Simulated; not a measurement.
# HgAg2Pb4, r2SCAN: a self-consistent calculation at fixed positions

Program: an electronic-structure code (development build), plane waves with its own PAW datasets. The cell is a known structure type with other elements put in, then strained and with its atoms displaced. It was generated, and needn't be a real material.

## Input

Lengths are in Å, energies in eV and positions fractional. Keys for the starting density, mixing and convergence are left out.

```yaml
crystal:
  lattice:
    - [5.908709, -0.016173, -0.052728]
    - [-0.016173, 5.8281, 0.076413]
    - [-0.052728, 0.076413, 5.910861]
  atoms:
    - { symbol: Hg, position: [0.981006, 0.978101, 0.979238] }
    - { symbol: Ag, position: [0.947254, 0.489065, 0.524705] }
    - { symbol: Ag, position: [0.48463, 0.983733, 0.511457] }
    - { symbol: Pb, position: [0.248909, 0.293381, 0.234353] }
    - { symbol: Pb, position: [0.248435, 0.743228, 0.760521] }
    - { symbol: Pb, position: [0.751713, 0.759011, 0.217693] }
    - { symbol: Pb, position: [0.730887, 0.258096, 0.754322] }
kpoints:
  mp_grid: { grid: [3, 3, 3], shift: [0.0, 0.5, 0.0] }
magnetization:
  spin_polarized: false
scf:
  occupations: { method: fermi_dirac }
  lower_state_search: "off"
hamiltonian:
  pseudopotentials: { kind: paw }
  xc: r2scan
basis:
  ecutwfc: 500
```

## Result

- Free energy: -76711.8533 eV per cell, -10958.8362 eV per atom (its zero depends on the PAW datasets)
- Energy extrapolated to zero smearing: -76711.7814 eV per cell
- Valence electrons: 114
- k-points at the start of the run: 14
- Spin: not polarised

Electrons near each atom are the smooth valence density's integral over a sphere (radii in Å: Hg 1.40, Ag 1.40, Pb 1.40). The spheres may overlap, only waves up to 11 Å⁻¹ are summed, and the values aren't ionic charges.

| Atom | Electrons |
|---|---|
| Hg 1 | 19.14 |
| Ag 2 | 18.46 |
| Ag 3 | 18.33 |
| Pb 4 | 11.99 |
| Pb 5 | 12.24 |
| Pb 6 | 12.29 |
| Pb 7 | 12.35 |

Long-wave Fourier components of the smooth valence density, as its integral over the cell times exp(-iG·r), in electrons:

| h k l | d, Å | Re | Im |
|---|---|---|---|
| 0 0 1 | 5.909 | -11.7 | 6.40 |
| 1 0 0 | 5.908 | 15.4 | 5.86 |
| 0 1 0 | 5.827 | 13.7 | 3.37 |
| 1 0 -1 | 4.215 | 17.2 | -2.85 |
| 0 1 1 | 4.204 | 15.0 | 4.93 |
| 1 -1 0 | 4.159 | -14.7 | -2.34 |
| 1 0 1 | 4.141 | 15.1 | 0.90 |
| 1 1 0 | 4.138 | -13.6 | -0.60 |
| 0 1 -1 | 4.096 | 14.8 | 1.11 |
| 1 -1 -1 | 3.452 | 37.9 | 38.0 |
| 1 1 1 | 3.399 | 39.6 | 43.6 |
| 1 1 -1 | 3.380 | 34.8 | -19.8 |
| 1 -1 1 | 3.353 | 46.0 | -30.2 |
| 0 0 2 | 2.954 | 7.48 | -5.42 |

This state isn't known to be the ground state.
